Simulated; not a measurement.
# Cu2Cr4O8, PBEsol: a self-consistent calculation at fixed positions

Program: an electronic-structure code (development build), plane waves with its own PAW datasets. The cell is a known structure type with other elements put in, at an estimated volume. It was generated, and needn't be a real material.

## Input

Lengths are in Å, energies in eV and positions fractional. Keys for the starting density, mixing and convergence are left out.

```yaml
crystal:
  lattice:
    - [0.0, 4.15479404, 4.15479404]
    - [4.15479404, 0.0, 4.15479404]
    - [4.15479404, 4.15479404, 0.0]
  atoms:
    - { symbol: Cu, position: [0.375, 0.375, 0.375] }
    - { symbol: Cu, position: [0.625, 0.625, 0.625] }
    - { symbol: Cr, position: [0.0, 0.0, 0.5] }
    - { symbol: Cr, position: [0.0, 0.5, 0.0] }
    - { symbol: Cr, position: [0.0, 0.0, 0.0] }
    - { symbol: Cr, position: [0.5, 0.0, 0.0] }
    - { symbol: O, position: [0.2386, 0.2385, 0.2385] }
    - { symbol: O, position: [0.2156, 0.7615, 0.7614] }
    - { symbol: O, position: [0.2385, 0.2386, 0.7844] }
    - { symbol: O, position: [0.7615, 0.2156, 0.7615] }
    - { symbol: O, position: [0.7844, 0.2385, 0.2385] }
    - { symbol: O, position: [0.7615, 0.7614, 0.7615] }
    - { symbol: O, position: [0.2385, 0.7844, 0.2386] }
    - { symbol: O, position: [0.7614, 0.7615, 0.2156] }
kpoints:
  mp_grid: { grid: [4, 4, 4], shift: [0.0, 0.0, 0.0] }
magnetization:
  spin_polarized: false
scf:
  occupations: { method: cold, width: 0.0208 }
  lower_state_search: "off"
hamiltonian:
  pseudopotentials: { kind: paw }
  xc: pbesol
basis:
  ecutwfc: 420
```

## Result

- Free energy: -31059.9972 eV per cell, -2218.5712 eV per atom (its zero depends on the PAW datasets)
- Energy extrapolated to zero smearing: -31059.9967 eV per cell
- Valence electrons: 142
- k-points at the start of the run: 13
- Spin: not polarised

Electrons near each atom are the smooth valence density's integral over a sphere (radii in Å: Cu 1.40, Cr 1.40, O 0.95). The spheres may overlap, only waves up to 11 Å⁻¹ are summed, and the values aren't ionic charges.

| Atom | Electrons |
|---|---|
| Cu 1 | 18.96 |
| Cu 2 | 18.96 |
| Cr 3 | 14.16 |
| Cr 4 | 14.16 |
| Cr 5 | 14.16 |
| Cr 6 | 14.16 |
| O 7 | 5.69 |
| O 8 | 5.69 |
| O 9 | 5.69 |
| O 10 | 5.69 |
| O 11 | 5.69 |
| O 12 | 5.69 |
| O 13 | 5.69 |
| O 14 | 5.69 |

Long-wave Fourier components of the smooth valence density, as its integral over the cell times exp(-iG·r), in electrons:

| h k l | d, Å | Re | Im |
|---|---|---|---|
| 0 0 1 | 4.798 | 3.95 | 0.00 |
| 0 1 0 | 4.798 | 3.95 | 0.00 |
| 1 0 0 | 4.798 | 3.95 | 0.00 |
| 1 1 1 | 4.798 | -3.95 | 0.00 |
| 0 1 -1 | 2.938 | 29.5 | 0.00 |
| 1 0 -1 | 2.938 | 29.5 | 0.00 |
| 1 1 2 | 2.938 | -29.5 | 0.00 |
| 1 2 1 | 2.938 | -29.5 | 0.00 |
| 1 -1 0 | 2.938 | 29.5 | 0.00 |
| 2 1 1 | 2.938 | -29.5 | 0.00 |
| 0 1 2 | 2.505 | 33.9 | 0.00 |
| 0 2 1 | 2.505 | 33.9 | 0.00 |
| 1 0 2 | 2.505 | 33.9 | 0.00 |
| 1 1 -1 | 2.505 | -33.9 | 0.00 |

This state isn't known to be the ground state.
